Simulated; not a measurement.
# Cl8O4Se4, r2SCAN: a self-consistent calculation at fixed positions

Program: an electronic-structure code (development build), plane waves with its own PAW datasets. The cell is a known structure type with other elements put in, then strained and with its atoms displaced. It was generated, and needn't be a real material.

## Input

Lengths are in Å, energies in eV and positions fractional. Keys for the starting density, mixing and convergence are left out.

```yaml
crystal:
  lattice:
    - [6.509026, -0.132702, 0.066009]
    - [-0.175214, 8.327433, 0.009014]
    - [0.072902, 0.00754, 7.144619]
  atoms:
    - { symbol: Cl, position: [0.145697, 0.397459, 0.28491] }
    - { symbol: Cl, position: [0.848191, 0.601127, 0.782381] }
    - { symbol: Cl, position: [0.353467, 0.416015, 0.783963] }
    - { symbol: Cl, position: [0.66846, 0.599256, 0.280433] }
    - { symbol: O, position: [0.252688, 0.100211, 0.110689] }
    - { symbol: O, position: [0.754167, 0.911437, 0.611059] }
    - { symbol: O, position: [0.258783, 0.099425, 0.61251] }
    - { symbol: O, position: [0.745243, 0.904165, 0.112688] }
    - { symbol: Se, position: [0.044558, 0.197321, 0.25787] }
    - { symbol: Se, position: [0.972999, 0.817816, 0.744938] }
    - { symbol: Se, position: [0.469699, 0.190882, 0.750182] }
    - { symbol: Se, position: [0.537523, 0.80156, 0.23666] }
    - { symbol: Cl, position: [0.880989, 0.265041, 0.038689] }
    - { symbol: Cl, position: [0.134783, 0.724294, 0.527174] }
    - { symbol: Cl, position: [0.601841, 0.267077, 0.548054] }
    - { symbol: Cl, position: [0.385901, 0.722205, 0.031741] }
kpoints:
  mp_grid: { grid: [3, 2, 3], shift: [0.5, 0.0, 0.0] }
magnetization:
  spin_polarized: false
scf:
  occupations: { method: fermi_dirac }
  lower_state_search: "off"
hamiltonian:
  pseudopotentials: { kind: paw }
  xc: r2scan
basis:
  ecutwfc: 500
```

## Result

- Free energy: -32840.9143 eV per cell, -2052.5571 eV per atom (its zero depends on the PAW datasets)
- Energy extrapolated to zero smearing: -32840.9143 eV per cell
- Valence electrons: 144
- k-points at the start of the run: 10
- Spin: not polarised

Electrons near each atom are the smooth valence density's integral over a sphere (radii in Å: Cl 1.28, O 0.95, Se 1.40). The spheres may overlap, only waves up to 11 Å⁻¹ are summed, and the values aren't ionic charges.

| Atom | Electrons |
|---|---|
| Cl 1 | 6.81 |
| Cl 2 | 6.46 |
| Cl 3 | 6.37 |
| Cl 4 | 6.49 |
| O 5 | 5.49 |
| O 6 | 5.46 |
| O 7 | 5.54 |
| O 8 | 5.59 |
| Se 9 | 16.17 |
| Se 10 | 15.59 |
| Se 11 | 16.19 |
| Se 12 | 16.23 |
| Cl 13 | 6.42 |
| Cl 14 | 6.37 |
| Cl 15 | 6.85 |
| Cl 16 | 6.57 |

Long-wave Fourier components of the smooth valence density, as its integral over the cell times exp(-iG·r), in electrons:

| h k l | d, Å | Re | Im |
|---|---|---|---|
| 0 1 0 | 8.322 | 16.4 | -0.38 |
| 0 0 1 | 7.144 | 0.22 | 0.26 |
| 1 0 0 | 6.504 | -0.95 | -1.09 |
| 0 1 1 | 5.428 | 0.13 | 2.82 |
| 0 1 -1 | 5.413 | -0.69 | -0.16 |
| 1 -1 0 | 5.231 | 20.0 | 0.64 |
| 1 1 0 | 5.024 | -18.8 | 0.24 |
| 1 0 1 | 4.859 | -1.93 | 0.00 |
| 1 0 -1 | 4.761 | -2.11 | 2.62 |
| 1 -1 1 | 4.250 | 54.8 | 12.2 |
| 1 -1 -1 | 4.191 | -54.4 | 14.6 |
| 0 2 0 | 4.161 | -41.7 | -1.19 |
| 1 1 1 | 4.144 | -55.9 | -9.48 |
| 1 1 -1 | 4.076 | 55.0 | -16.9 |

This state isn't known to be the ground state.
